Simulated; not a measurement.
# Cu2Si2Sm2, PBE +U: a self-consistent calculation at fixed positions

Program: an electronic-structure code (development build), plane waves with its own PAW datasets. The cell matches entry 1542216 of the Crystallography Open Database, at 1.030 times its volume per atom.

## Input

Lengths are in Å, energies in eV and positions fractional. Keys for the starting density, mixing and convergence are left out.

```yaml
crystal:
  lattice:
    - [4.22618448, 0.0, 0.0]
    - [-2.11309224, 3.65998684, 0.0]
    - [0.0, 0.0, 7.74447044]
  atoms:
    - { symbol: Cu, position: [0.3333, 0.6667, 0.25], spin: 1.0 }
    - { symbol: Cu, position: [0.6666, 0.3333, 0.75], spin: 1.0 }
    - { symbol: Si, position: [0.3333, 0.6667, 0.75] }
    - { symbol: Si, position: [0.6666, 0.3333, 0.25] }
    - { symbol: Sm, position: [0.0, 0.0, 0.0], spin: 5.0 }
    - { symbol: Sm, position: [0.0, 0.0, 0.5], spin: 5.0 }
kpoints:
  mp_grid: { grid: [5, 5, 3], shift: [0.0, 0.0, 0.0] }
magnetization:
  spin_polarized: true
scf:
  occupations: { method: fermi_dirac }
hamiltonian:
  pseudopotentials: { kind: paw }
  xc: pbe
  hubbard:
    projectors: all-electron-ortho-atomic
    sites:
      - { species: Cu, l: d, u_eff: 6.04 }
      - { species: Sm, l: f, u_eff: 5.22 }
basis:
  ecutwfc: 420
```

## Result

- Free energy: -31010.5751 eV per cell, -5168.4292 eV per atom (its zero depends on the PAW datasets)
- Energy extrapolated to zero smearing: -31010.4680 eV per cell
- Valence electrons: 78
- k-points at the start of the run: 38 (the crystal's symmetry wasn't imposed)
- Spin: collinear
- Total spin moment of the cell: about 10.9 μB

Electrons near each atom are the smooth valence density's integral over a sphere (radii in Å: Cu 1.40, Si 1.40, Sm 1.40). The spheres may overlap, only waves up to 11 Å⁻¹ are summed, and the values aren't ionic charges. The spin moments are the program's own, from other spheres that don't overlap.

| Atom | Electrons | Spin moment, μB |
|---|---|---|
| Cu 1 | 18.71 | -0.01 |
| Cu 2 | 18.71 | -0.01 |
| Si 3 | 3.39 | -0.04 |
| Si 4 | 3.39 | -0.04 |
| Sm 5 | 13.66 | 5.38 |
| Sm 6 | 13.66 | 5.39 |

Long-wave Fourier components of the smooth valence density, as its integral over the cell times exp(-iG·r), in electrons:

| h k l | d, Å | Re | Im |
|---|---|---|---|
| 0 0 2 | 3.872 | -14.7 | 0.00 |
| 0 1 0 | 3.660 | 2.93 | 0.00 |
| 1 0 0 | 3.660 | 2.93 | -0.01 |
| 1 -1 0 | 3.660 | 2.93 | -0.01 |
| 0 1 1 | 3.309 | 23.9 | 0.00 |
| 0 1 -1 | 3.309 | -23.9 | 0.00 |
| 1 0 1 | 3.309 | -23.9 | -0.01 |
| 1 0 -1 | 3.309 | 23.9 | 0.01 |
| 1 -1 1 | 3.309 | 23.9 | 0.01 |
| 1 -1 -1 | 3.309 | -23.9 | -0.01 |
| 0 1 2 | 2.660 | 29.7 | 0.00 |
| 0 1 -2 | 2.660 | 29.8 | 0.00 |
| 1 0 2 | 2.660 | 29.7 | 0.00 |
| 1 0 -2 | 2.660 | 29.7 | 0.00 |

This state isn't known to be the ground state. An open f shell has many self-consistent states, and a run often ends in a higher one.
